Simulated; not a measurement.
# Cs4Si2As4, a composed functional: a self-consistent calculation at fixed positions

Program: an electronic-structure code (development build), plane waves with its own PAW datasets. The cell matches entry 1008523 of the Crystallography Open Database, at 1.049 times its volume per atom.

## Input

Lengths are in Å, energies in eV and positions fractional. Keys for the starting density, mixing and convergence are left out.

```yaml
crystal:
  lattice:
    - [0.0, 0.0, 6.522323]
    - [7.327454, -3.845834, 3.261161]
    - [7.327454, 3.845834, -3.261161]
  atoms:
    - { symbol: Cs, position: [0.3356, 0.0173, 0.6885] }
    - { symbol: Cs, position: [0.6644, 0.9827, 0.3115] }
    - { symbol: Cs, position: [0.1644, 0.6885, 0.0173] }
    - { symbol: Cs, position: [0.8356, 0.3115, 0.9827] }
    - { symbol: Si, position: [0.25, 0.5, 0.5] }
    - { symbol: Si, position: [0.75, 0.5, 0.5] }
    - { symbol: As, position: [0.3458, 0.7452, 0.4368] }
    - { symbol: As, position: [0.6542, 0.2548, 0.5632] }
    - { symbol: As, position: [0.1542, 0.4368, 0.7452] }
    - { symbol: As, position: [0.8458, 0.5632, 0.2548] }
kpoints:
  mp_grid: { grid: [2, 2, 2], shift: [0, 0, 0] }
magnetization:
  spin_polarized: false
scf:
  occupations: { method: fermi_dirac, width: 0.0385 }
hamiltonian:
  pseudopotentials: { kind: paw }
  xc:
    exchange: pbe
    correlation: pbe
    exx: [{ coeff: 0.286, omega: 0.504 }, { coeff: 0.048 }]
basis:
  ecutwfc: 420
```

## Result

The hybrid ran on the mesh above. Its free energy and density were then corrected to a 4×3×3 mesh, by adding the change that a PBE run showed between the two meshes.

- Free energy: -43411.4936 eV per cell, -4341.1494 eV per atom (its zero depends on the PAW datasets)
- Valence electrons: 104
- k-points at the start of the run: 5
- Spin: not polarised

Electrons near each atom are the smooth valence density's integral over a sphere (radii in Å: Cs 1.40, Si 1.40, As 1.40). The spheres may overlap, only waves up to 11 Å⁻¹ are summed, and the values aren't ionic charges.

| Atom | Electrons |
|---|---|
| Cs 1 | 6.69 |
| Cs 2 | 6.69 |
| Cs 3 | 6.69 |
| Cs 4 | 6.69 |
| Si 5 | 3.39 |
| Si 6 | 3.39 |
| As 7 | 14.13 |
| As 8 | 14.13 |
| As 9 | 14.13 |
| As 10 | 14.13 |

Long-wave Fourier components of the smooth valence density, as its integral over the cell times exp(-iG·r), in electrons:

| h k l | d, Å | Re | Im |
|---|---|---|---|
| 0 1 1 | 7.327 | 21.8 | 0.00 |
| 0 0 1 | 6.811 | -24.0 | 0.00 |
| 0 1 0 | 6.811 | -24.0 | 0.00 |
| 0 2 1 | 4.124 | -8.91 | 0.00 |
| 0 1 2 | 4.124 | -8.91 | 0.00 |
| 1 1 1 | 4.116 | -20.3 | 0.00 |
| 1 2 0 | 4.116 | 20.3 | 0.00 |
| 1 -1 -1 | 4.116 | 20.3 | 0.00 |
| 1 0 -2 | 4.116 | -20.3 | 0.00 |
| 0 1 -1 | 3.846 | -21.7 | 0.00 |
| 0 2 2 | 3.664 | -40.9 | 0.00 |
| 0 0 2 | 3.405 | -2.07 | 0.00 |
| 0 2 0 | 3.405 | -2.07 | 0.00 |
| 2 1 -1 | 3.261 | 54.7 | 0.00 |

This state isn't known to be the ground state.
